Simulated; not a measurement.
# Hf4S4, B3LYP5: a self-consistent calculation at fixed positions

Program: an electronic-structure code (development build), plane waves with its own PAW datasets. The cell is a known structure type with other elements put in, then strained and with its atoms displaced. It was generated, and needn't be a real material.

## Input

Lengths are in Å, energies in eV and positions fractional. Keys for the starting density, mixing and convergence are left out.

```yaml
crystal:
  lattice:
    - [-3.651504, 3.590128, 3.247395]
    - [3.53237, -3.656807, 3.187335]
    - [3.658701, 3.664005, -3.323743]
  atoms:
    - { symbol: Hf, position: [0.749738, 0.241327, 0.492834] }
    - { symbol: Hf, position: [0.255429, 0.757545, 0.486152] }
    - { symbol: Hf, position: [0.249952, 0.251734, 0.997856] }
    - { symbol: Hf, position: [0.74605, 0.749658, 0.007089] }
    - { symbol: S, position: [0.668322, 0.177919, 0.868548] }
    - { symbol: S, position: [0.172595, 0.306102, 0.489266] }
    - { symbol: S, position: [0.305685, 0.806077, 0.12088] }
    - { symbol: S, position: [0.802397, 0.683449, 0.503321] }
kpoints:
  mp_grid: { grid: [2, 3, 2], shift: [0, 0, 0] }
magnetization:
  spin_polarized: false
scf:
  occupations: { method: fermi_dirac }
hamiltonian:
  pseudopotentials: { kind: paw }
  xc: b3lyp5
basis:
  ecutwfc: 420
```

## Result

The hybrid ran on the mesh above. Its free energy and density were then corrected to a 4×4×4 mesh, by adding the change that a BLYP run showed between the two meshes.

- Free energy: -66528.3532 eV per cell, -8316.0441 eV per atom (its zero depends on the PAW datasets)
- Valence electrons: 128
- k-points at the start of the run: 8
- Spin: not polarised

Electrons near each atom are the smooth valence density's integral over a sphere (radii in Å: Hf 1.40, S 1.32). The spheres may overlap, only waves up to 11 Å⁻¹ are summed, and the values aren't ionic charges.

| Atom | Electrons |
|---|---|
| Hf 1 | 24.13 |
| Hf 2 | 24.15 |
| Hf 3 | 23.71 |
| Hf 4 | 23.71 |
| S 5 | 5.49 |
| S 6 | 5.48 |
| S 7 | 5.51 |
| S 8 | 5.42 |

Long-wave Fourier components of the smooth valence density, as its integral over the cell times exp(-iG·r), in electrons:

| h k l | d, Å | Re | Im |
|---|---|---|---|
| 0 0 1 | 5.109 | -2.69 | -3.65 |
| 1 -1 0 | 5.102 | -2.79 | 1.65 |
| 1 0 -1 | 4.884 | -0.12 | -0.21 |
| 0 1 -1 | 4.862 | -4.41 | 0.18 |
| 1 0 0 | 4.763 | -1.48 | -0.04 |
| 0 1 0 | 4.705 | 2.06 | 0.08 |
| 1 -1 1 | 3.627 | 68.2 | 1.22 |
| 1 -1 -1 | 3.594 | 67.1 | -2.15 |
| 1 1 -1 | 3.215 | -60.2 | 3.16 |
| 0 1 -2 | 2.935 | -6.29 | -0.39 |
| 1 0 -2 | 2.931 | 1.92 | 0.31 |
| 2 -1 -1 | 2.906 | -8.13 | -0.68 |
| 1 -2 1 | 2.893 | 9.42 | 0.36 |
| 2 -1 0 | 2.889 | 5.84 | 0.86 |

This state isn't known to be the ground state.
